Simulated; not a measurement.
# Cd4Tl4Ge4, a composed functional: a self-consistent calculation at fixed positions

Program: an electronic-structure code (development build), plane waves with its own PAW datasets. The cell is a known structure type with other elements put in, at an estimated volume. It was generated, and needn't be a real material.

## Input

Lengths are in Å, energies in eV and positions fractional. Keys for the starting density, mixing and convergence are left out.

```yaml
crystal:
  lattice:
    - [7.925807, 0.0, 0.0]
    - [0.0, 4.734936, 0.0]
    - [0.0, 0.0, 8.252455]
  atoms:
    - { symbol: Cd, position: [0.8427, 0.75, 0.4136] }
    - { symbol: Cd, position: [0.6573, 0.25, 0.9136] }
    - { symbol: Cd, position: [0.3427, 0.75, 0.0864] }
    - { symbol: Cd, position: [0.1573, 0.25, 0.5864] }
    - { symbol: Tl, position: [0.4952, 0.75, 0.6724] }
    - { symbol: Tl, position: [0.0048, 0.25, 0.1724] }
    - { symbol: Tl, position: [0.9952, 0.75, 0.8276] }
    - { symbol: Tl, position: [0.5048, 0.25, 0.3276] }
    - { symbol: Ge, position: [0.6963, 0.75, 0.0987] }
    - { symbol: Ge, position: [0.8037, 0.25, 0.5987] }
    - { symbol: Ge, position: [0.1963, 0.75, 0.4013] }
    - { symbol: Ge, position: [0.3037, 0.25, 0.9013] }
kpoints:
  mp_grid: { grid: [3, 4, 2], shift: [0.5, 0.5, 0.5] }
magnetization:
  spin_polarized: false
scf:
  occupations: { method: cold, width: 0.1947 }
  lower_state_search: "off"
hamiltonian:
  pseudopotentials: { kind: paw }
  xc:
    exchange: { pbe: { weight: 1.0, kappa: 1.143, mu: 0.1781 } }
    correlation: pbesol
basis:
  ecutwfc: 420
```

## Result

- Free energy: -95651.4423 eV per cell, -7970.9535 eV per atom (its zero depends on the PAW datasets)
- Energy extrapolated to zero smearing: -95651.4395 eV per cell
- Valence electrons: 188
- k-points at the start of the run: 4
- Spin: not polarised

Electrons near each atom are the smooth valence density's integral over a sphere (radii in Å: Cd 1.40, Tl 1.40, Ge 1.40). The spheres may overlap, only waves up to 11 Å⁻¹ are summed, and the values aren't ionic charges.

| Atom | Electrons |
|---|---|
| Cd 1 | 18.71 |
| Cd 2 | 18.71 |
| Cd 3 | 18.71 |
| Cd 4 | 18.71 |
| Tl 5 | 11.20 |
| Tl 6 | 11.20 |
| Tl 7 | 11.20 |
| Tl 8 | 11.20 |
| Ge 9 | 12.71 |
| Ge 10 | 12.71 |
| Ge 11 | 12.71 |
| Ge 12 | 12.71 |

Long-wave Fourier components of the smooth valence density, as its integral over the cell times exp(-iG·r), in electrons:

| h k l | d, Å | Re | Im |
|---|---|---|---|
| 1 0 1 | 5.716 | -26.7 | 0.00 |
| 1 0 -1 | 5.716 | -26.7 | 0.00 |
| 0 0 2 | 4.126 | 24.0 | 0.00 |
| 0 1 1 | 4.107 | 27.1 | 0.00 |
| 0 1 -1 | 4.107 | -27.1 | 0.00 |
| 2 0 0 | 3.963 | -24.2 | 0.00 |
| 1 0 2 | 3.660 | -7.35 | 0.00 |
| 1 0 -2 | 3.660 | 7.35 | 0.00 |
| 1 1 1 | 3.647 | 9.90 | 0.00 |
| 1 1 -1 | 3.647 | 9.90 | 0.00 |
| 1 -1 1 | 3.647 | -9.90 | 0.00 |
| 1 -1 -1 | 3.647 | -9.90 | 0.00 |
| 2 0 1 | 3.572 | 11.2 | 0.00 |
| 2 0 -1 | 3.572 | -11.2 | 0.00 |

This state isn't known to be the ground state.
